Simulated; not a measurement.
# Cu4Si2Mg2S8, PBE: a self-consistent calculation at fixed positions

Program: an electronic-structure code (development build), plane waves with its own PAW datasets. The cell is disordered. It was generated, and needn't be a real material.

## Input

Lengths are in Å, energies in eV and positions fractional. Keys for the starting density, mixing and convergence are left out.

```yaml
crystal:
  lattice:
    - [7.329176, 1.250221, -0.840263]
    - [0.724475, 6.484201, 0.497937]
    - [0.356045, 1.122278, 6.660865]
  atoms:
    - { symbol: Cu, position: [0.410487, 0.96298, 0.520791] }
    - { symbol: Cu, position: [0.419009, 0.31092, 0.161952] }
    - { symbol: Cu, position: [0.721089, 0.217848, 0.907907] }
    - { symbol: Cu, position: [0.777872, 0.451463, 0.21403] }
    - { symbol: Si, position: [0.432097, 0.456713, 0.606582] }
    - { symbol: Si, position: [0.375584, 0.974473, 0.003051] }
    - { symbol: Mg, position: [0.051376, 0.850761, 0.10669] }
    - { symbol: Mg, position: [0.050083, 0.12253, 0.680328] }
    - { symbol: S, position: [0.792552, 0.813342, 0.82357] }
    - { symbol: S, position: [0.690303, 0.881317, 0.218315] }
    - { symbol: S, position: [0.715256, 0.610072, 0.564853] }
    - { symbol: S, position: [0.122411, 0.476298, 0.421451] }
    - { symbol: S, position: [0.690352, 0.156021, 0.525773] }
    - { symbol: S, position: [0.94624, 0.833124, 0.493871] }
    - { symbol: S, position: [0.188882, 0.665502, 0.797115] }
    - { symbol: S, position: [0.528392, 0.638382, 0.874232] }
kpoints:
  mp_grid: { grid: [3, 3, 3], shift: [0.0, 0.0, 0.5] }
magnetization:
  spin_polarized: false
scf:
  occupations: { method: fermi_dirac }
  lower_state_search: "off"
hamiltonian:
  pseudopotentials: { kind: paw }
  xc: pbe
basis:
  ecutwfc: 420
```

## Result

- Free energy: -38828.1790 eV per cell, -2426.7612 eV per atom (its zero depends on the PAW datasets)
- Energy extrapolated to zero smearing: -38828.0491 eV per cell
- Valence electrons: 152
- k-points at the start of the run: 14
- Spin: not polarised

Electrons near each atom are the smooth valence density's integral over a sphere (radii in Å: Cu 1.40, Si 1.40, Mg 1.40, S 1.32). The spheres may overlap, only waves up to 11 Å⁻¹ are summed, and the values aren't ionic charges.

| Atom | Electrons |
|---|---|
| Cu 1 | 18.09 |
| Cu 2 | 18.04 |
| Cu 3 | 18.21 |
| Cu 4 | 18.05 |
| Si 5 | 2.99 |
| Si 6 | 2.89 |
| Mg 7 | 8.84 |
| Mg 8 | 8.79 |
| S 9 | 5.19 |
| S 10 | 5.18 |
| S 11 | 5.21 |
| S 12 | 5.18 |
| S 13 | 5.21 |
| S 14 | 5.29 |
| S 15 | 5.20 |
| S 16 | 5.25 |

Long-wave Fourier components of the smooth valence density, as its integral over the cell times exp(-iG·r), in electrons:

| h k l | d, Å | Re | Im |
|---|---|---|---|
| 1 0 0 | 7.175 | -16.9 | 21.6 |
| 0 0 1 | 6.523 | 3.78 | -7.94 |
| 0 1 0 | 6.087 | 5.42 | -15.9 |
| 1 1 0 | 5.463 | 10.4 | 2.52 |
| 0 1 1 | 5.182 | -21.2 | 6.56 |
| 1 0 -1 | 5.095 | -1.87 | 9.84 |
| 1 0 1 | 4.596 | 3.21 | 21.8 |
| 1 1 1 | 4.556 | 32.3 | 32.6 |
| 1 -1 0 | 4.106 | -12.6 | -28.5 |
| 0 1 -1 | 3.961 | -7.69 | -35.8 |
| 1 -1 -1 | 3.917 | 32.5 | -1.63 |
| 1 1 -1 | 3.897 | 20.3 | 8.17 |
| 2 0 0 | 3.588 | -8.55 | 11.8 |
| 2 1 0 | 3.561 | 25.4 | 13.5 |

This state isn't known to be the ground state.
